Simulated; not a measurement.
# Pt4In2Sr4, a composed functional: a self-consistent calculation at fixed positions

Program: an electronic-structure code (development build), plane waves with its own PAW datasets. The cell is a known structure type with other elements put in, then strained and with its atoms displaced. It was generated, and needn't be a real material.

## Input

Lengths are in Å, energies in eV and positions fractional. Keys for the starting density, mixing and convergence are left out.

```yaml
crystal:
  lattice:
    - [4.982908, 2.898253, 0.008252]
    - [5.007308, -2.94008, -0.037627]
    - [1.86371, -0.069628, -7.868248]
  atoms:
    - { symbol: Pt, position: [0.27139, 0.985927, 0.00734] }
    - { symbol: Pt, position: [0.004125, 0.728313, 0.501199] }
    - { symbol: Pt, position: [0.732056, 0.997378, 0.011704] }
    - { symbol: Pt, position: [0.987222, 0.277387, 0.50853] }
    - { symbol: In, position: [0.127598, 0.877627, 0.752747] }
    - { symbol: In, position: [0.868909, 0.124961, 0.245477] }
    - { symbol: Sr, position: [0.49297, 0.200703, 0.658473] }
    - { symbol: Sr, position: [0.772572, 0.514915, 0.855696] }
    - { symbol: Sr, position: [0.497838, 0.794214, 0.359419] }
    - { symbol: Sr, position: [0.219207, 0.494465, 0.15435] }
kpoints:
  mp_grid: { grid: [4, 4, 3], shift: [0.5, 0.5, 0.5] }
magnetization:
  spin_polarized: false
scf:
  occupations: { method: gaussian, width: 0.017 }
  lower_state_search: "off"
hamiltonian:
  pseudopotentials: { kind: paw }
  xc: { exchange: r2scan, correlation: pbe }
basis:
  ecutwfc: 500
```

## Result

- Free energy: -75588.9843 eV per cell, -7558.8984 eV per atom (its zero depends on the PAW datasets)
- Energy extrapolated to zero smearing: -75588.9839 eV per cell
- Valence electrons: 138
- k-points at the start of the run: 24
- Spin: not polarised

Electrons near each atom are the smooth valence density's integral over a sphere (radii in Å: Pt 1.40, In 1.40, Sr 1.40). The spheres may overlap, only waves up to 11 Å⁻¹ are summed, and the values aren't ionic charges.

| Atom | Electrons |
|---|---|
| Pt 1 | 17.16 |
| Pt 2 | 17.13 |
| Pt 3 | 17.16 |
| Pt 4 | 17.13 |
| In 5 | 11.76 |
| In 6 | 11.79 |
| Sr 7 | 8.13 |
| Sr 8 | 8.12 |
| Sr 9 | 8.14 |
| Sr 10 | 8.13 |

Long-wave Fourier components of the smooth valence density, as its integral over the cell times exp(-iG·r), in electrons:

| h k l | d, Å | Re | Im |
|---|---|---|---|
| 0 0 1 | 7.862 | 0.53 | -0.73 |
| 0 1 0 | 5.014 | 30.1 | 2.05 |
| 1 0 0 | 4.994 | 28.6 | 0.66 |
| 1 1 0 | 4.857 | 7.51 | -0.27 |
| 1 1 1 | 4.645 | 3.45 | -0.24 |
| 0 1 1 | 4.510 | 19.6 | -0.21 |
| 1 0 1 | 4.434 | -18.2 | 0.41 |
| 1 0 -1 | 4.026 | -26.1 | -0.59 |
| 0 1 -1 | 3.992 | 25.7 | 2.05 |
| 0 0 2 | 3.931 | 27.4 | -4.41 |
| 1 1 -1 | 3.759 | -0.57 | 0.62 |
| 1 1 2 | 3.478 | -0.47 | -1.38 |
| 0 1 2 | 3.317 | -1.17 | -0.47 |
| 1 0 2 | 3.262 | 3.43 | -0.60 |

This state isn't known to be the ground state.
